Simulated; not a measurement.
# H2Na, PBE: a self-consistent calculation at fixed positions

Program: an electronic-structure code (development build), plane waves with its own PAW datasets. The cell is a known structure type with other elements put in, at an estimated volume. It was generated, and needn't be a real material.

## Input

Lengths are in Å, energies in eV and positions fractional. Keys for the starting density, mixing and convergence are left out.

```yaml
crystal:
  lattice:
    - [0.0, 2.544873, 2.544873]
    - [2.544873, 0.0, 2.544873]
    - [2.544873, 2.544873, 0.0]
  atoms:
    - { symbol: H, position: [0.25, 0.25, 0.25] }
    - { symbol: H, position: [0.75, 0.75, 0.75] }
    - { symbol: Na, position: [0.0, 0.0, 0.0] }
kpoints:
  mp_grid: { grid: [6, 6, 6], shift: [0.0, 0.0, 0.0] }
magnetization:
  spin_polarized: false
scf:
  occupations: { method: fermi_dirac }
  lower_state_search: "off"
hamiltonian:
  pseudopotentials: { kind: paw }
  xc: pbe
basis:
  ecutwfc: 420
```

## Result

- Free energy: -1516.4704 eV per cell, -505.4901 eV per atom (its zero depends on the PAW datasets)
- Energy extrapolated to zero smearing: -1516.4532 eV per cell
- Valence electrons: 11
- k-points at the start of the run: 16
- Spin: not polarised

Electrons near each atom are the smooth valence density's integral over a sphere (radii in Å: H 0.66, Na 1.40). The spheres may overlap, only waves up to 11 Å⁻¹ are summed, and the values aren't ionic charges.

| Atom | Electrons |
|---|---|
| H 1 | 0.55 |
| H 2 | 0.55 |
| Na 3 | 8.43 |

Long-wave Fourier components of the smooth valence density, as its integral over the cell times exp(-iG·r), in electrons:

| h k l | d, Å | Re | Im |
|---|---|---|---|
| 0 0 1 | 2.939 | 6.61 | 0.00 |
| 0 1 0 | 2.939 | 6.61 | 0.00 |
| 1 0 0 | 2.939 | 6.61 | 0.00 |
| 1 1 1 | 2.939 | 6.61 | 0.00 |
| 0 1 1 | 2.545 | 5.02 | 0.00 |
| 1 0 1 | 2.545 | 5.02 | 0.00 |
| 1 1 0 | 2.545 | 5.02 | 0.00 |
| 1 -1 0 | 1.800 | 5.54 | 0.00 |
| 1 2 1 | 1.800 | 5.54 | 0.00 |
| 2 1 1 | 1.800 | 5.54 | 0.00 |
| 0 1 -1 | 1.800 | 5.54 | 0.00 |
| 1 0 -1 | 1.800 | 5.54 | 0.00 |
| 1 1 2 | 1.800 | 5.54 | 0.00 |
| 0 2 1 | 1.535 | 4.11 | 0.00 |

This state isn't known to be the ground state.
